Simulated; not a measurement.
# PbF2Br2, a composed functional: a self-consistent calculation at fixed positions

Program: an electronic-structure code (development build), plane waves with its own PAW datasets. The cell is a crystal's, with a point defect. It was generated, and needn't be a real material.

## Input

Lengths are in Å, energies in eV and positions fractional. Keys for the starting density, mixing and convergence are left out.

```yaml
crystal:
  lattice:
    - [4.295641, -0.012198, -0.034199]
    - [-0.012198, 4.005091, -0.017066]
    - [-0.060288, -0.030085, 7.342377]
  atoms:
    - { symbol: Pb, position: [0.426635, 0.029859, 0.844768] }
    - { symbol: F, position: [0.026565, 0.532101, 0.668709] }
    - { symbol: F, position: [0.498638, 0.987135, 0.360944] }
    - { symbol: Br, position: [0.022016, 0.059126, 0.991087] }
    - { symbol: Br, position: [0.503111, 0.487803, 0.001644] }
kpoints:
  mp_grid: { grid: [3, 3, 2], shift: [0, 0, 0] }
magnetization:
  spin_polarized: false
scf:
  occupations: { method: fermi_dirac }
hamiltonian:
  pseudopotentials: { kind: paw }
  xc:
    exchange: pbe
    correlation: pbe
    exx: { coeff: 0.139, omega: 0.126 }
basis:
  ecutwfc: 420
```

## Result

The hybrid ran on the mesh above. Its free energy and density were then corrected to a 4×5×3 mesh, by adding the change that a PBE run showed between the two meshes.

- Free energy: -19081.0048 eV per cell, -3816.2010 eV per atom (its zero depends on the PAW datasets)
- Valence electrons: 42
- k-points at the start of the run: 10
- Spin: not polarised

Electrons near each atom are the smooth valence density's integral over a sphere (radii in Å: Pb 1.40, F 0.96, Br 1.40). The spheres may overlap, only waves up to 11 Å⁻¹ are summed, and the values aren't ionic charges.

| Atom | Electrons |
|---|---|
| Pb 1 | 12.69 |
| F 2 | 6.57 |
| F 3 | 6.47 |
| Br 4 | 6.73 |
| Br 5 | 6.58 |

Long-wave Fourier components of the smooth valence density, as its integral over the cell times exp(-iG·r), in electrons:

| h k l | d, Å | Re | Im |
|---|---|---|---|
| 0 0 1 | 7.341 | 10.8 | 11.0 |
| 1 0 0 | 4.295 | -8.71 | -6.00 |
| 0 1 0 | 4.005 | 8.92 | -1.80 |
| 1 0 -1 | 3.734 | -7.72 | -5.77 |
| 1 0 1 | 3.681 | 0.54 | 1.37 |
| 0 0 2 | 3.671 | 0.29 | 9.68 |
| 0 1 -1 | 3.528 | 2.87 | -0.92 |
| 0 1 1 | 3.503 | 4.27 | -5.87 |
| 1 -1 0 | 2.938 | -11.2 | -3.83 |
| 1 1 0 | 2.920 | -12.3 | -1.62 |
| 1 0 -2 | 2.813 | -1.76 | 16.4 |
| 1 0 2 | 2.768 | 2.59 | -13.7 |
| 1 -1 -1 | 2.732 | 3.76 | 2.72 |
| 1 1 -1 | 2.730 | 6.82 | 2.86 |

This state isn't known to be the ground state.
